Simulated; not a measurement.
# Ga2Sc2S8Na, r2SCAN: a self-consistent calculation at fixed positions

Program: an electronic-structure code (development build), plane waves with its own PAW datasets. The cell is a crystal's, with a point defect. It was generated, and needn't be a real material.

## Input

Lengths are in Å, energies in eV and positions fractional. Keys for the starting density, mixing and convergence are left out.

```yaml
crystal:
  lattice:
    - [3.737026, 6.48056, -0.096421]
    - [-3.504776, 6.346471, 0.013431]
    - [-0.087986, -0.038377, 6.177178]
  atoms:
    - { symbol: Ga, position: [0.672844, 0.660569, 0.393413] }
    - { symbol: Ga, position: [0.325741, 0.338609, 0.599744] }
    - { symbol: Sc, position: [0.48719, 0.509949, 0.993597] }
    - { symbol: Sc, position: [0.996726, 0.506874, 0.008465] }
    - { symbol: S, position: [0.669564, 0.673504, 0.763754] }
    - { symbol: S, position: [0.337588, 0.329729, 0.234719] }
    - { symbol: S, position: [0.346662, 0.832416, 0.22948] }
    - { symbol: S, position: [0.82196, 0.350499, 0.23942] }
    - { symbol: S, position: [0.811582, 0.830394, 0.230504] }
    - { symbol: S, position: [0.175458, 0.183131, 0.764616] }
    - { symbol: S, position: [0.172633, 0.64664, 0.760691] }
    - { symbol: S, position: [0.64295, 0.178686, 0.756007] }
    - { symbol: Na, position: [0.013323, 0.991207, 0.503731] }
kpoints:
  mp_grid: { grid: [3, 3, 3], shift: [0.0, 0.0, 0.0] }
magnetization:
  spin_polarized: false
scf:
  occupations: { method: tetrahedron }
  lower_state_search: "off"
hamiltonian:
  pseudopotentials: { kind: paw }
  xc: r2scan
total_charge: 1
basis:
  ecutwfc: 500
```

## Result

- Free energy: -20614.5595 eV per cell, -1585.7353 eV per atom (its zero depends on the PAW datasets)
- Valence electrons: 104
- k-points at the start of the run: 14
- Spin: not polarised

Electrons near each atom are the smooth valence density's integral over a sphere (radii in Å: Ga 1.40, Sc 1.40, S 1.32, Na 1.40). The spheres may overlap, only waves up to 11 Å⁻¹ are summed, and the values aren't ionic charges.

| Atom | Electrons |
|---|---|
| Ga 1 | 12.47 |
| Ga 2 | 12.56 |
| Sc 3 | 9.60 |
| Sc 4 | 9.61 |
| S 5 | 5.22 |
| S 6 | 5.25 |
| S 7 | 5.19 |
| S 8 | 5.43 |
| S 9 | 5.23 |
| S 10 | 5.20 |
| S 11 | 5.49 |
| S 12 | 5.20 |
| Na 13 | 8.32 |

Long-wave Fourier components of the smooth valence density, as its integral over the cell times exp(-iG·r), in electrons:

| h k l | d, Å | Re | Im |
|---|---|---|---|
| 1 1 0 | 6.410 | -6.38 | 0.36 |
| 1 0 0 | 6.402 | -4.93 | -1.12 |
| 0 1 0 | 6.206 | -24.2 | 1.03 |
| 0 0 1 | 6.175 | -4.67 | -0.28 |
| 1 0 -1 | 4.516 | -12.6 | 0.21 |
| 1 1 -1 | 4.474 | 13.2 | -0.45 |
| 1 1 1 | 4.421 | -12.0 | 0.82 |
| 0 1 1 | 4.420 | -3.06 | 1.06 |
| 1 0 1 | 4.376 | 12.7 | 0.23 |
| 0 1 -1 | 4.336 | -26.0 | 1.09 |
| 2 1 0 | 3.740 | 12.8 | -1.87 |
| 1 2 0 | 3.622 | 26.9 | -0.27 |
| 1 -1 0 | 3.618 | 26.7 | -0.42 |
| 2 1 -1 | 3.235 | -34.3 | 0.05 |

This state isn't known to be the ground state.
